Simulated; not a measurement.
# CsYbCl3, a composed functional: a self-consistent calculation at fixed positions

Program: an electronic-structure code (development build), plane waves with its own PAW datasets. The cell is a known structure type with other elements put in, at an estimated volume. It was generated, and needn't be a real material.

## Input

Lengths are in Å, energies in eV and positions fractional. Keys for the starting density, mixing and convergence are left out.

```yaml
crystal:
  lattice:
    - [5.560337, 0.0, 0.0]
    - [0.0, 5.560337, 0.0]
    - [0.0, 0.0, 5.591183]
  atoms:
    - { symbol: Cs, position: [0.0, 0.0, 0.0] }
    - { symbol: Yb, position: [0.5, 0.5, 0.512] }
    - { symbol: Cl, position: [0.5, 0.5, 0.974] }
    - { symbol: Cl, position: [0.0, 0.5, 0.5] }
    - { symbol: Cl, position: [0.5, 0.0, 0.5] }
kpoints:
  mp_grid: { grid: [3, 3, 3], shift: [0.5, 0.5, 0.5] }
magnetization:
  spin_polarized: false
scf:
  occupations: { method: cold, width: 0.293 }
  lower_state_search: "off"
hamiltonian:
  pseudopotentials: { kind: paw }
  xc: { exchange: { rpbe: 0.57, pbe: 0.43 }, correlation: lda }
basis:
  ecutwfc: 420
```

## Result

- Free energy: -22934.6243 eV per cell, -4586.9249 eV per atom (its zero depends on the PAW datasets)
- Energy extrapolated to zero smearing: -22934.6243 eV per cell
- Valence electrons: 54
- k-points at the start of the run: 6
- Spin: not polarised

Electrons near each atom are the smooth valence density's integral over a sphere (radii in Å: Cs 1.40, Yb 1.40, Cl 1.28). The spheres may overlap, only waves up to 11 Å⁻¹ are summed, and the values aren't ionic charges.

| Atom | Electrons |
|---|---|
| Cs 1 | 6.68 |
| Yb 2 | 22.09 |
| Cl 3 | 6.29 |
| Cl 4 | 6.28 |
| Cl 5 | 6.28 |

Long-wave Fourier components of the smooth valence density, as its integral over the cell times exp(-iG·r), in electrons:

| h k l | d, Å | Re | Im |
|---|---|---|---|
| 0 0 1 | 5.591 | -20.6 | 2.56 |
| 0 1 0 | 5.560 | -20.5 | 0.00 |
| 1 0 0 | 5.560 | -20.5 | 0.00 |
| 0 1 1 | 3.943 | 18.6 | -2.23 |
| 0 1 -1 | 3.943 | 18.6 | 2.23 |
| 1 0 1 | 3.943 | 18.6 | -2.23 |
| 1 0 -1 | 3.943 | 18.6 | 2.23 |
| 1 1 0 | 3.932 | 18.5 | 0.00 |
| 1 -1 0 | 3.932 | 18.5 | 0.00 |
| 1 1 1 | 3.216 | -2.00 | 1.96 |
| 1 1 -1 | 3.216 | -2.00 | -1.96 |
| 1 -1 1 | 3.216 | -2.00 | 1.96 |
| 1 -1 -1 | 3.216 | -2.00 | -1.96 |
| 0 0 2 | 2.796 | 27.8 | -1.32 |

This state isn't known to be the ground state.
